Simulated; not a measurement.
# Nd6Co6C2Si4, a composed functional: a self-consistent calculation at fixed positions

Program: an electronic-structure code (development build), plane waves with its own PAW datasets. The system is an isolated atom, molecule or cluster in a periodic box.

## Input

Lengths are in Å, energies in eV and positions fractional. Keys for the starting density, mixing and convergence are left out.

```yaml
crystal:
  lattice:
    - [18.080821, 0.0, 0.0]
    - [0.0, 18.080821, 0.0]
    - [0.0, 0.0, 18.080821]
  atoms:
    - { symbol: Nd, position: [0.395643768, 0.340134018, 0.444497886] }
    - { symbol: Co, position: [0.5, 0.434422974, 0.355471224] }
    - { symbol: Nd, position: [0.604356232, 0.340134018, 0.444497886] }
    - { symbol: Nd, position: [0.5, 0.5, 0.5] }
    - { symbol: Co, position: [0.395643768, 0.594288956, 0.589026662] }
    - { symbol: Co, position: [0.395643768, 0.405711044, 0.589026662] }
    - { symbol: C, position: [0.395643768, 0.5, 0.589026662] }
    - { symbol: Nd, position: [0.395643768, 0.659865982, 0.444497886] }
    - { symbol: Co, position: [0.5, 0.565577026, 0.355471224] }
    - { symbol: Si, position: [0.395643768, 0.5, 0.355471224] }
    - { symbol: Nd, position: [0.5, 0.5, 0.678053323] }
    - { symbol: Co, position: [0.604356232, 0.594288956, 0.589026662] }
    - { symbol: Co, position: [0.604356232, 0.405711044, 0.589026662] }
    - { symbol: Si, position: [0.5, 0.340134018, 0.589026662] }
    - { symbol: C, position: [0.604356232, 0.5, 0.589026662] }
    - { symbol: Nd, position: [0.604356232, 0.659865982, 0.444497886] }
    - { symbol: Si, position: [0.604356232, 0.5, 0.355471224] }
    - { symbol: Si, position: [0.5, 0.659865982, 0.589026662] }
kpoints:
  mp_grid: { grid: [1, 1, 1], shift: [0.0, 0.0, 0.0] }
magnetization:
  spin_polarized: false
scf:
  occupations: { method: gaussian, width: 0.0104 }
  lower_state_search: standard
hamiltonian:
  pseudopotentials: { kind: paw }
  xc: { exchange: r2scan, correlation: pbe }
basis:
  ecutwfc: 500
```

## Result

- Free energy: -77872.4216 eV per cell, -4326.2456 eV per atom (its zero depends on the PAW datasets)
- Energy extrapolated to zero smearing: -77872.4216 eV per cell
- Valence electrons: 210
- k-points at the start of the run: 1
- Spin: not polarised

Electrons near each atom are the smooth valence density's integral over a sphere (radii in Å: Nd 1.40, Co 1.39, C 1.06, Si 1.40). The spheres may overlap, only waves up to 11 Å⁻¹ are summed, and the values aren't ionic charges.

| Atom | Electrons |
|---|---|
| Nd 1 | 11.52 |
| Co 2 | 16.81 |
| Nd 3 | 11.52 |
| Nd 4 | 11.62 |
| Co 5 | 17.14 |
| Co 6 | 17.14 |
| C 7 | 4.15 |
| Nd 8 | 11.52 |
| Co 9 | 16.81 |
| Si 10 | 3.31 |
| Nd 11 | 11.62 |
| Co 12 | 17.14 |
| Co 13 | 17.14 |
| Si 14 | 3.37 |
| C 15 | 4.15 |
| Nd 16 | 11.52 |
| Si 17 | 3.31 |
| Si 18 | 3.37 |

Long-wave Fourier components of the smooth valence density, as its integral over the cell times exp(-iG·r), in electrons:

| h k l | d, Å | Re | Im |
|---|---|---|---|
| 0 0 1 | 18.081 | -167 | 5.24 |
| 0 1 0 | 18.081 | -164 | 0.00 |
| 1 0 0 | 18.081 | -178 | 0.00 |
| 0 1 1 | 12.785 | 127 | -7.45 |
| 0 1 -1 | 12.785 | 127 | 7.45 |
| 1 0 1 | 12.785 | 139 | -1.80 |
| 1 0 -1 | 12.785 | 139 | 1.80 |
| 1 1 0 | 12.785 | 140 | 0.00 |
| 1 -1 0 | 12.785 | 140 | 0.00 |
| 1 1 1 | 10.439 | -107 | 3.64 |
| 1 1 -1 | 10.439 | -107 | -3.64 |
| 1 -1 1 | 10.439 | -107 | 3.64 |
| 1 -1 -1 | 10.439 | -107 | -3.64 |
| 0 0 2 | 9.040 | 68.5 | -12.3 |

This state isn't known to be the ground state.
